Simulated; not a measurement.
# Si2Pt2Th, PBE: a self-consistent calculation at fixed positions

Program: an electronic-structure code (development build), plane waves with its own PAW datasets. The cell is strained, with displaced atoms. It was generated, and needn't be a real material.

## Input

Lengths are in Å, energies in eV and positions fractional. Keys for the starting density, mixing and convergence are left out.

```yaml
crystal:
  lattice:
    - [-0.006829, 4.332076, 0.000915]
    - [4.327566, -0.006829, 0.002042]
    - [2.15802, 2.161571, -4.973645]
  atoms:
    - { symbol: Si, position: [0.381684, 0.339323, 0.263439] }
    - { symbol: Si, position: [0.654224, 0.616639, 0.75042] }
    - { symbol: Pt, position: [0.79898, 0.216081, 0.506728] }
    - { symbol: Pt, position: [0.231468, 0.732307, 0.524598] }
    - { symbol: Th, position: [0.995538, 0.004016, 0.027556] }
kpoints:
  mp_grid: { grid: [5, 5, 4], shift: [0.0, 0.5, 0.0] }
magnetization:
  spin_polarized: false
scf:
  occupations: { method: fermi_dirac }
  lower_state_search: "off"
hamiltonian:
  pseudopotentials: { kind: paw }
  xc: pbe
basis:
  ecutwfc: 420
```

## Result

- Free energy: -39556.0189 eV per cell, -7911.2038 eV per atom (its zero depends on the PAW datasets)
- Energy extrapolated to zero smearing: -39555.9766 eV per cell
- Valence electrons: 56
- k-points at the start of the run: 51
- Spin: not polarised

Electrons near each atom are the smooth valence density's integral over a sphere (radii in Å: Si 1.40, Pt 1.40, Th 1.40). The spheres may overlap, only waves up to 11 Å⁻¹ are summed, and the values aren't ionic charges.

| Atom | Electrons |
|---|---|
| Si 1 | 3.71 |
| Si 2 | 3.79 |
| Pt 3 | 17.25 |
| Pt 4 | 17.24 |
| Th 5 | 8.48 |

Long-wave Fourier components of the smooth valence density, as its integral over the cell times exp(-iG·r), in electrons:

| h k l | d, Å | Re | Im |
|---|---|---|---|
| 0 0 1 | 4.975 | -22.1 | 1.59 |
| 1 0 0 | 3.973 | 9.09 | -0.07 |
| 1 0 1 | 3.971 | -0.95 | 0.39 |
| 0 1 0 | 3.970 | 4.86 | -0.31 |
| 0 1 1 | 3.967 | 0.14 | -1.68 |
| 1 -1 0 | 3.067 | -14.6 | 5.13 |
| 1 1 1 | 3.057 | -16.0 | -0.01 |
| 1 0 -1 | 2.634 | -1.31 | 0.47 |
| 0 1 -1 | 2.634 | 3.88 | 0.63 |
| 1 0 2 | 2.633 | 5.33 | -1.58 |
| 0 1 2 | 2.631 | 6.57 | -1.07 |
| 1 -1 1 | 2.611 | 19.8 | -6.71 |
| 1 -1 -1 | 2.610 | 20.2 | -2.23 |
| 1 1 0 | 2.606 | 20.9 | 1.24 |

This state isn't known to be the ground state.
